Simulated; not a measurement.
# NbTi, r2SCAN: a self-consistent calculation at fixed positions

Program: an electronic-structure code (development build), plane waves with its own PAW datasets. The cell is a known structure type with other elements put in, then strained and with its atoms displaced. It was generated, and needn't be a real material.

## Input

Lengths are in Å, energies in eV and positions fractional. Keys for the starting density, mixing and convergence are left out.

```yaml
crystal:
  lattice:
    - [3.30989, 0.03166, -0.023017]
    - [0.03166, 3.229364, -0.025528]
    - [-0.023017, -0.025528, 3.201896]
  atoms:
    - { symbol: Nb, position: [0.091637, 0.94323, 0.052119] }
    - { symbol: Ti, position: [0.535505, 0.444508, 0.468397] }
kpoints:
  mp_grid: { grid: [5, 6, 6], shift: [0.0, 0.5, 0.0] }
magnetization:
  spin_polarized: false
scf:
  occupations: { method: gaussian, width: 0.0204 }
  lower_state_search: "off"
hamiltonian:
  pseudopotentials: { kind: paw }
  xc: r2scan
basis:
  ecutwfc: 500
```

## Result

- Free energy: -7067.4459 eV per cell, -3533.7229 eV per atom (its zero depends on the PAW datasets)
- Energy extrapolated to zero smearing: -7067.4454 eV per cell
- Valence electrons: 25
- k-points at the start of the run: 90
- Spin: not polarised

Electrons near each atom are the smooth valence density's integral over a sphere (radii in Å: Nb 1.40, Ti 1.40). The spheres may overlap, only waves up to 11 Å⁻¹ are summed, and the values aren't ionic charges.

| Atom | Electrons |
|---|---|
| Nb 1 | 11.53 |
| Ti 2 | 11.18 |

Long-wave Fourier components of the smooth valence density, as its integral over the cell times exp(-iG·r), in electrons:

| h k l | d, Å | Re | Im |
|---|---|---|---|
| 1 0 0 | 3.309 | -1.36 | -2.39 |
| 0 1 0 | 3.229 | -0.37 | -0.07 |
| 0 0 1 | 3.201 | -0.65 | -3.89 |
| 1 1 0 | 2.333 | 10.4 | -0.33 |
| 1 0 -1 | 2.317 | 9.85 | -3.51 |
| 0 1 -1 | 2.291 | 9.20 | 3.80 |
| 1 -1 0 | 2.289 | 7.51 | -6.80 |
| 1 0 1 | 2.285 | 8.50 | -3.79 |
| 0 1 1 | 2.256 | 9.29 | 3.01 |
| 1 1 -1 | 1.905 | -1.15 | 0.69 |
| 1 1 1 | 1.867 | -1.38 | -3.02 |
| 1 -1 1 | 1.863 | -3.03 | -1.43 |
| 1 -1 -1 | 1.861 | -0.49 | 1.22 |
| 2 0 0 | 1.655 | 4.29 | -3.80 |

This state isn't known to be the ground state.
